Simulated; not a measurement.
# Th6Ge4, a composed functional: a self-consistent calculation at fixed positions

Program: an electronic-structure code (development build), plane waves with its own PAW datasets. The cell is a known structure type with other elements put in, at an estimated volume, with no exact symmetry. It was generated, and needn't be a real material.

## Input

Lengths are in Å, energies in eV and positions fractional. Keys for the starting density, mixing and convergence are left out.

```yaml
crystal:
  lattice:
    - [7.88419555, 0.01377, 0.05051634]
    - [0.01377, 7.75880726, -0.01420275]
    - [0.02664683, -0.00749214, 4.27507197]
  atoms:
    - { symbol: Th, position: [0.00537, 0.998524, 0.009307] }
    - { symbol: Th, position: [0.519522, 0.464411, 0.993087] }
    - { symbol: Th, position: [0.173367, 0.685564, 0.519163] }
    - { symbol: Th, position: [0.326636, 0.179785, 0.460993] }
    - { symbol: Th, position: [0.803751, 0.288426, 0.522568] }
    - { symbol: Th, position: [0.672828, 0.797802, 0.562764] }
    - { symbol: Ge, position: [0.378397, 0.923452, 0.976832] }
    - { symbol: Ge, position: [0.09822, 0.376446, 0.007119] }
    - { symbol: Ge, position: [0.620148, 0.109271, 0.020742] }
    - { symbol: Ge, position: [0.900566, 0.627939, 0.975248] }
kpoints:
  mp_grid: { grid: [3, 3, 4], shift: [0.5, 0.5, 0.5] }
magnetization:
  spin_polarized: false
scf:
  occupations: { method: fermi_dirac, width: 0.0408 }
  lower_state_search: "off"
hamiltonian:
  pseudopotentials: { kind: paw }
  xc:
    exchange: { pbe: { weight: 1.0, kappa: 0.801, mu: 0.1056 } }
    correlation: pbesol
basis:
  ecutwfc: 420
```

## Result

- Free energy: -95091.9942 eV per cell, -9509.1994 eV per atom (its zero depends on the PAW datasets)
- Energy extrapolated to zero smearing: -95091.9708 eV per cell
- Valence electrons: 128
- k-points at the start of the run: 18
- Spin: not polarised

Electrons near each atom are the smooth valence density's integral over a sphere (radii in Å: Th 1.40, Ge 1.40). The spheres may overlap, only waves up to 11 Å⁻¹ are summed, and the values aren't ionic charges.

| Atom | Electrons |
|---|---|
| Th 1 | 8.67 |
| Th 2 | 8.65 |
| Th 3 | 8.54 |
| Th 4 | 8.62 |
| Th 5 | 8.60 |
| Th 6 | 8.57 |
| Ge 7 | 13.24 |
| Ge 8 | 13.11 |
| Ge 9 | 13.35 |
| Ge 10 | 13.20 |

Long-wave Fourier components of the smooth valence density, as its integral over the cell times exp(-iG·r), in electrons:

| h k l | d, Å | Re | Im |
|---|---|---|---|
| 1 0 0 | 7.884 | 1.04 | 1.47 |
| 0 1 0 | 7.759 | 4.48 | -4.17 |
| 1 1 0 | 5.540 | -17.5 | 2.16 |
| 1 -1 0 | 5.520 | -17.6 | -6.55 |
| 0 0 1 | 4.275 | 33.1 | 4.07 |
| 2 0 0 | 3.942 | 5.22 | -2.99 |
| 0 2 0 | 3.879 | 1.58 | -1.81 |
| 1 0 1 | 3.778 | -0.07 | 0.86 |
| 0 1 -1 | 3.750 | 8.86 | -1.13 |
| 0 1 1 | 3.738 | -3.80 | -4.14 |
| 1 0 -1 | 3.738 | 5.09 | -0.14 |
| 2 1 0 | 3.519 | -15.1 | 3.52 |
| 2 -1 0 | 3.509 | 7.86 | 3.93 |
| 1 2 0 | 3.486 | 8.63 | -5.90 |

This state isn't known to be the ground state.
